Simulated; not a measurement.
# Rh2Bi2, PBE: a self-consistent calculation at fixed positions

Program: an electronic-structure code (development build), plane waves with its own PAW datasets. The cell is strained, with displaced atoms. It was generated, and needn't be a real material.

## Input

Lengths are in Å, energies in eV and positions fractional. Keys for the starting density, mixing and convergence are left out.

```yaml
crystal:
  lattice:
    - [4.11171, 0.061319, 0.038774]
    - [-2.002752, 3.355841, -0.046913]
    - [0.053634, -0.043965, 5.810337]
  atoms:
    - { symbol: Rh, position: [0.982949, 0.981984, 0.980439] }
    - { symbol: Rh, position: [0.046305, 0.047173, 0.493691] }
    - { symbol: Bi, position: [0.376809, 0.66977, 0.268332] }
    - { symbol: Bi, position: [0.660924, 0.364277, 0.760113] }
kpoints:
  mp_grid: { grid: [5, 5, 3], shift: [0.0, 0.0, 0.0] }
magnetization:
  spin_polarized: false
scf:
  occupations: { method: gaussian, width: 0.0455 }
  lower_state_search: "off"
hamiltonian:
  pseudopotentials: { kind: paw }
  xc: pbe
basis:
  ecutwfc: 420
```

## Result

- Free energy: -37598.7511 eV per cell, -9399.6878 eV per atom (its zero depends on the PAW datasets)
- Energy extrapolated to zero smearing: -37598.7493 eV per cell
- Valence electrons: 64
- k-points at the start of the run: 38
- Spin: not polarised

Electrons near each atom are the smooth valence density's integral over a sphere (radii in Å: Rh 1.40, Bi 1.40). The spheres may overlap, only waves up to 11 Å⁻¹ are summed, and the values aren't ionic charges.

| Atom | Electrons |
|---|---|
| Rh 1 | 16.48 |
| Rh 2 | 16.49 |
| Bi 3 | 13.02 |
| Bi 4 | 13.07 |

Long-wave Fourier components of the smooth valence density, as its integral over the cell times exp(-iG·r), in electrons:

| h k l | d, Å | Re | Im |
|---|---|---|---|
| 0 0 1 | 5.809 | -0.73 | 1.30 |
| 1 0 0 | 3.562 | 12.2 | -0.81 |
| 1 -1 0 | 3.466 | 18.9 | 0.05 |
| 0 1 0 | 3.385 | 12.9 | -1.02 |
| 1 0 1 | 3.047 | -11.9 | 7.77 |
| 1 0 -1 | 3.026 | 13.2 | 3.03 |
| 1 -1 1 | 3.009 | 15.1 | -0.77 |
| 0 1 -1 | 2.945 | -11.8 | 3.66 |
| 1 -1 -1 | 2.945 | -14.7 | -2.15 |
| 0 0 2 | 2.905 | 5.69 | 6.14 |
| 0 1 1 | 2.904 | 12.4 | 2.70 |
| 1 0 2 | 2.260 | 22.1 | -0.97 |
| 1 -1 2 | 2.253 | 18.0 | 2.13 |
| 1 0 -2 | 2.242 | 21.4 | -3.62 |

This state isn't known to be the ground state.
